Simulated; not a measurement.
# TmN, PBE +U with spin-orbit coupling: a self-consistent calculation at fixed positions

Program: an electronic-structure code (development build), plane waves with its own PAW datasets. The cell is a known structure type with other elements put in, at an estimated volume, with no exact symmetry. It was generated, and needn't be a real material.

## Input

Lengths are in Å, energies in eV and positions fractional. Keys for the starting density, mixing and convergence are left out.

```yaml
crystal:
  lattice:
    - [0.0, 2.4074121, 2.4074121]
    - [2.4074121, 0.0, 2.4074121]
    - [2.4074121, 2.4074121, 0.0]
  atoms:
    - { symbol: Tm, position: [0.982868948, 0.000714797, 0.006982668] }
    - { symbol: "N", position: [0.509787358, 0.513421372, 0.490543699] }
kpoints:
  mp_grid: { grid: [6, 6, 6], shift: [0.0, 0.0, 0.0] }
magnetization:
  noncollinear: true
  spin_orbit: true
scf:
  occupations: { method: fermi_dirac, width: 0.0307 }
hamiltonian:
  pseudopotentials: { kind: paw_fr }
  xc: pbe
  hubbard:
    projectors: all-electron-ortho-atomic
    sites: [{ species: Tm, l: f, u_eff: 2.66 }]
basis:
  ecutwfc: 420
```

## Result

- Free energy: -13312.4052 eV per cell, -6656.2026 eV per atom (its zero depends on the PAW datasets)
- Energy extrapolated to zero smearing: -13312.4022 eV per cell
- Valence electrons: 28
- k-points at the start of the run: 112
- Spin: spinor wavefunctions, with every site's spin moment under 0.01 μB

Electrons near each atom are the smooth valence density's integral over a sphere (radii in Å: Tm 1.40, N 1.02). The spheres may overlap, only waves up to 11 Å⁻¹ are summed, and the values aren't ionic charges.

| Atom | Electrons |
|---|---|
| Tm 1 | 20.93 |
| N 2 | 4.84 |

Eigenvalues of the Hubbard occupation matrices (spin and orbital together):

- Tm 1 4f: 0.10 0.10 0.99 0.99 0.99 0.99 0.99 0.99 1.00 1.00 1.00 1.00 1.00 1.00

Long-wave Fourier components of the smooth valence density, as its integral over the cell times exp(-iG·r), in electrons:

| h k l | d, Å | Re | Im |
|---|---|---|---|
| 0 0 1 | 2.780 | 11.7 | -0.85 |
| 0 1 0 | 2.780 | 11.7 | 0.21 |
| 1 0 0 | 2.780 | 11.6 | 1.81 |
| 1 1 1 | 2.780 | 11.7 | 1.17 |
| 0 1 1 | 2.407 | 16.3 | -0.72 |
| 1 0 1 | 2.407 | 16.3 | 0.85 |
| 1 1 0 | 2.407 | 16.2 | 0.96 |
| 0 1 -1 | 1.702 | 11.0 | 0.17 |
| 1 0 -1 | 1.702 | 10.9 | 1.27 |
| 1 1 2 | 1.702 | 11.0 | 0.11 |
| 1 -1 0 | 1.702 | 10.9 | 1.10 |
| 1 2 1 | 1.702 | 10.9 | 0.28 |
| 2 1 1 | 1.702 | 10.8 | 1.37 |
| 0 1 2 | 1.452 | 6.74 | -0.73 |

A later search on this cell and these settings reached a state 413 meV per atom lower, so the state above isn't the ground state. An open f shell has many self-consistent states, and a run often ends in a higher one.
